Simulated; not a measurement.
# Rb2O6Pt, r2SCAN: a self-consistent calculation at fixed positions

Program: an electronic-structure code (development build), plane waves with its own PAW datasets. The cell is a known structure type with other elements put in, at an estimated volume, with no exact symmetry. It was generated, and needn't be a real material.

## Input

Lengths are in Å, energies in eV and positions fractional. Keys for the starting density, mixing and convergence are left out.

```yaml
crystal:
  lattice:
    - [-0.25453317, 4.22660255, 4.05636847]
    - [4.10210106, -0.22880274, 4.03063904]
    - [4.20333155, 4.30210362, -0.33003322]
  atoms:
    - { symbol: Rb, position: [0.248097, 0.342864, 0.235479] }
    - { symbol: Rb, position: [0.755293, 0.769086, 0.729018] }
    - { symbol: O, position: [0.232091, 0.269161, 0.761598] }
    - { symbol: O, position: [0.744339, 0.776988, 0.255989] }
    - { symbol: O, position: [0.812746, 0.27766, 0.196289] }
    - { symbol: O, position: [0.217126, 0.717432, 0.801429] }
    - { symbol: O, position: [0.271682, 0.713924, 0.23163] }
    - { symbol: O, position: [0.787155, 0.244911, 0.782279] }
    - { symbol: Pt, position: [0.995837, 0.028211, 0.959557] }
kpoints:
  mp_grid: { grid: [4, 4, 4], shift: [0.0, 0.5, 0.5] }
magnetization:
  spin_polarized: false
scf:
  occupations: { method: fermi_dirac }
  lower_state_search: "off"
hamiltonian:
  pseudopotentials: { kind: paw }
  xc: r2scan
basis:
  ecutwfc: 500
```

## Result

- Free energy: -22487.1386 eV per cell, -2498.5710 eV per atom (its zero depends on the PAW datasets)
- Energy extrapolated to zero smearing: -22486.9241 eV per cell
- Valence electrons: 72
- k-points at the start of the run: 32
- Spin: not polarised

Electrons near each atom are the smooth valence density's integral over a sphere (radii in Å: Rb 1.40, O 0.95, Pt 1.40). The spheres may overlap, only waves up to 11 Å⁻¹ are summed, and the values aren't ionic charges.

| Atom | Electrons |
|---|---|
| Rb 1 | 7.57 |
| Rb 2 | 7.48 |
| O 3 | 5.40 |
| O 4 | 5.32 |
| O 5 | 5.37 |
| O 6 | 5.39 |
| O 7 | 5.34 |
| O 8 | 5.69 |
| Pt 9 | 17.46 |

Long-wave Fourier components of the smooth valence density, as its integral over the cell times exp(-iG·r), in electrons:

| h k l | d, Å | Re | Im |
|---|---|---|---|
| 0 0 1 | 5.146 | 19.2 | 3.48 |
| 1 0 0 | 5.024 | 18.7 | -0.02 |
| 0 1 0 | 4.974 | 8.43 | -1.65 |
| 1 1 1 | 4.635 | 18.4 | 0.41 |
| 1 0 1 | 4.368 | 12.1 | 4.12 |
| 0 1 1 | 4.266 | 12.1 | 2.30 |
| 1 1 0 | 4.189 | 11.4 | 1.49 |
| 0 1 -1 | 3.140 | 7.65 | -9.13 |
| 1 0 -1 | 3.126 | 12.0 | -5.20 |
| 1 -1 0 | 3.115 | 9.95 | 10.7 |
| 1 1 2 | 2.993 | 9.97 | 2.69 |
| 2 1 1 | 2.919 | 9.01 | 0.76 |
| 1 2 1 | 2.869 | 7.58 | -1.73 |
| 1 -1 1 | 2.681 | 7.44 | 5.41 |

This state isn't known to be the ground state.
